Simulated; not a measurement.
# Pb2, r2SCAN: a self-consistent calculation at fixed positions

Program: an electronic-structure code (development build), plane waves with its own PAW datasets. The cell is strained, with displaced atoms. It was generated, and needn't be a real material.

## Input

Lengths are in Å, energies in eV and positions fractional. Keys for the starting density, mixing and convergence are left out.

```yaml
crystal:
  lattice:
    - [-2.56291, -0.048396, 2.504565]
    - [2.487998, 0.026271, 2.429654]
    - [0.074667, 5.098697, -0.022125]
  atoms:
    - { symbol: Pb, position: [0.042202, 0.100078, 0.017786] }
    - { symbol: Pb, position: [0.513444, 0.424722, 0.528688] }
kpoints:
  mp_grid: { grid: [5, 5, 4], shift: [0.5, 0.0, 0.5] }
magnetization:
  spin_polarized: false
scf:
  occupations: { method: fermi_dirac, width: 0.0478 }
  lower_state_search: "off"
hamiltonian:
  pseudopotentials: { kind: paw }
  xc: r2scan
basis:
  ecutwfc: 500
```

## Result

- Free energy: -23841.6436 eV per cell, -11920.8218 eV per atom (its zero depends on the PAW datasets)
- Energy extrapolated to zero smearing: -23841.6405 eV per cell
- Valence electrons: 28
- k-points at the start of the run: 50
- Spin: not polarised

Electrons near each atom are the smooth valence density's integral over a sphere (radii in Å: Pb 1.40). The spheres may overlap, only waves up to 11 Å⁻¹ are summed, and the values aren't ionic charges.

| Atom | Electrons |
|---|---|
| Pb 1 | 11.98 |
| Pb 2 | 11.98 |

Long-wave Fourier components of the smooth valence density, as its integral over the cell times exp(-iG·r), in electrons:

| h k l | d, Å | Re | Im |
|---|---|---|---|
| 0 0 1 | 5.097 | 0.11 | 0.74 |
| 1 0 0 | 3.582 | -0.28 | -1.56 |
| 0 1 0 | 3.476 | -0.70 | -8.95 |
| 1 0 -1 | 2.968 | 14.7 | -0.42 |
| 1 0 1 | 2.894 | 13.6 | -4.52 |
| 0 1 1 | 2.891 | 12.2 | -2.77 |
| 0 1 -1 | 2.853 | 11.8 | 0.80 |
| 0 0 2 | 2.549 | 11.7 | -3.53 |
| 1 -1 0 | 2.524 | 10.9 | -1.06 |
| 1 1 0 | 2.466 | 9.16 | -2.37 |
| 1 -1 -1 | 2.288 | -0.21 | 4.38 |
| 1 -1 1 | 2.236 | 1.16 | 4.68 |
| 1 1 -1 | 2.227 | -0.67 | -6.29 |
| 1 1 1 | 2.213 | -2.22 | -5.28 |

This state isn't known to be the ground state.
